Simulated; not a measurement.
# In5CoHo, a composed functional: a self-consistent calculation at fixed positions

Program: an electronic-structure code (development build), plane waves with its own PAW datasets. The cell is strained, with displaced atoms. It was generated, and needn't be a real material.

## Input

Lengths are in Å, energies in eV and positions fractional. Keys for the starting density, mixing and convergence are left out.

```yaml
crystal:
  lattice:
    - [4.528965, -0.013215, 0.003599]
    - [-0.013215, 4.538416, 0.015431]
    - [0.005866, 0.025151, 7.430561]
  atoms:
    - { symbol: In, position: [0.000154, 0.486331, 0.304103] }
    - { symbol: In, position: [0.473587, 0.986104, 0.303464] }
    - { symbol: In, position: [0.970735, 0.488639, 0.696537] }
    - { symbol: In, position: [0.522842, 0.986692, 0.701247] }
    - { symbol: Co, position: [0.014895, 0.966438, 0.494108] }
    - { symbol: In, position: [0.516202, 0.517018, 0.011646] }
    - { symbol: Ho, position: [0.024759, 0.980775, 0.016614] }
kpoints:
  mp_grid: { grid: [4, 4, 3], shift: [0.5, 0.5, 0.0] }
magnetization:
  spin_polarized: false
scf:
  occupations: { method: fermi_dirac }
  lower_state_search: "off"
hamiltonian:
  pseudopotentials: { kind: paw }
  xc:
    exchange: { pbe: { weight: 1.0, kappa: 0.871, mu: 0.1825 } }
    correlation: pbesol
basis:
  ecutwfc: 420
```

## Result

- Free energy: -44289.5093 eV per cell, -6327.0728 eV per atom (its zero depends on the PAW datasets)
- Energy extrapolated to zero smearing: -44289.1456 eV per cell
- Valence electrons: 103
- k-points at the start of the run: 24
- Spin: not polarised

Electrons near each atom are the smooth valence density's integral over a sphere (radii in Å: In 1.40, Co 1.39, Ho 1.40). The spheres may overlap, only waves up to 11 Å⁻¹ are summed, and the values aren't ionic charges.

| Atom | Electrons |
|---|---|
| In 1 | 11.60 |
| In 2 | 11.61 |
| In 3 | 11.54 |
| In 4 | 11.54 |
| Co 5 | 16.68 |
| In 6 | 11.55 |
| Ho 7 | 19.05 |

Long-wave Fourier components of the smooth valence density, as its integral over the cell times exp(-iG·r), in electrons:

| h k l | d, Å | Re | Im |
|---|---|---|---|
| 0 0 1 | 7.430 | -0.45 | -3.34 |
| 0 1 0 | 4.538 | 21.4 | 6.37 |
| 1 0 0 | 4.529 | 21.6 | -1.43 |
| 0 1 1 | 3.885 | -6.79 | -1.55 |
| 1 0 1 | 3.870 | -12.5 | -2.37 |
| 1 0 -1 | 3.864 | -3.52 | 1.12 |
| 0 1 -1 | 3.861 | -7.34 | 1.31 |
| 0 0 2 | 3.715 | 9.72 | -3.01 |
| 1 -1 0 | 3.215 | 2.34 | -6.80 |
| 1 1 0 | 3.196 | 3.48 | -4.83 |
| 1 -1 -1 | 2.955 | 19.1 | 2.14 |
| 1 -1 1 | 2.947 | 16.5 | -2.32 |
| 1 1 1 | 2.943 | 16.4 | -4.64 |
| 1 1 -1 | 2.930 | 18.6 | 0.31 |

This state isn't known to be the ground state.
